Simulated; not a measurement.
# Cs2Sb2O4, a composed functional: a self-consistent calculation at fixed positions

Program: an electronic-structure code (development build), plane waves with its own PAW datasets. The cell is strained, with displaced atoms. It was generated, and needn't be a real material.

## Input

Lengths are in Å, energies in eV and positions fractional. Keys for the starting density, mixing and convergence are left out.

```yaml
crystal:
  lattice:
    - [3.927807, 4.779776, 0.025588]
    - [3.934896, -4.785654, 0.034551]
    - [2.824452, 0.002204, -4.619729]
  atoms:
    - { symbol: Cs, position: [0.659599, 0.376547, 0.7464] }
    - { symbol: Cs, position: [0.359031, 0.661748, 0.229816] }
    - { symbol: Sb, position: [0.075396, 0.918748, 0.742245] }
    - { symbol: Sb, position: [0.934918, 0.091988, 0.247879] }
    - { symbol: O, position: [0.78479, 0.868523, 0.723804] }
    - { symbol: O, position: [0.129592, 0.219629, 0.813392] }
    - { symbol: O, position: [0.211681, 0.139479, 0.268883] }
    - { symbol: O, position: [0.861769, 0.775383, 0.242385] }
kpoints:
  mp_grid: { grid: [3, 3, 4], shift: [0.0, 0.0, 0.0] }
magnetization:
  spin_polarized: false
scf:
  occupations: { method: fermi_dirac }
  lower_state_search: "off"
hamiltonian:
  pseudopotentials: { kind: paw }
  xc: { exchange: r2scan, correlation: pbe }
basis:
  ecutwfc: 500
```

## Result

- Free energy: -26644.2659 eV per cell, -3330.5332 eV per atom (its zero depends on the PAW datasets)
- Energy extrapolated to zero smearing: -26644.2659 eV per cell
- Valence electrons: 72
- k-points at the start of the run: 19
- Spin: not polarised

Electrons near each atom are the smooth valence density's integral over a sphere (radii in Å: Cs 1.40, Sb 1.40, O 0.95). The spheres may overlap, only waves up to 11 Å⁻¹ are summed, and the values aren't ionic charges.

| Atom | Electrons |
|---|---|
| Cs 1 | 6.74 |
| Cs 2 | 6.73 |
| Sb 3 | 13.59 |
| Sb 4 | 14.09 |
| O 5 | 5.86 |
| O 6 | 5.77 |
| O 7 | 5.93 |
| O 8 | 5.75 |

Long-wave Fourier components of the smooth valence density, as the integral over the cell of the density times exp(-iG·r), in electrons:

| h k l | d, Å | Re | Im |
|---|---|---|---|
| 0 1 0 | 5.515 | 22.6 | 0.05 |
| 1 0 0 | 5.504 | 25.0 | 0.03 |
| 1 -1 0 | 4.783 | 28.7 | 0.28 |
| 1 0 1 | 4.641 | -0.99 | -1.99 |
| 0 0 1 | 4.641 | 0.98 | -0.49 |
| 0 1 1 | 4.640 | -2.52 | -2.08 |
| 1 1 1 | 3.817 | -2.59 | -0.93 |
| 1 1 0 | 3.370 | 14.6 | -2.71 |
| 1 -1 1 | 3.334 | 13.7 | 1.58 |
| 1 -1 -1 | 3.328 | -13.1 | 1.83 |
| 0 1 -1 | 2.986 | 2.01 | -1.51 |
| 0 2 1 | 2.985 | -29.2 | 1.65 |
| 2 0 1 | 2.982 | 24.7 | -1.84 |
| 1 0 -1 | 2.982 | -0.18 | -1.24 |

This state isn't known to be the ground state.
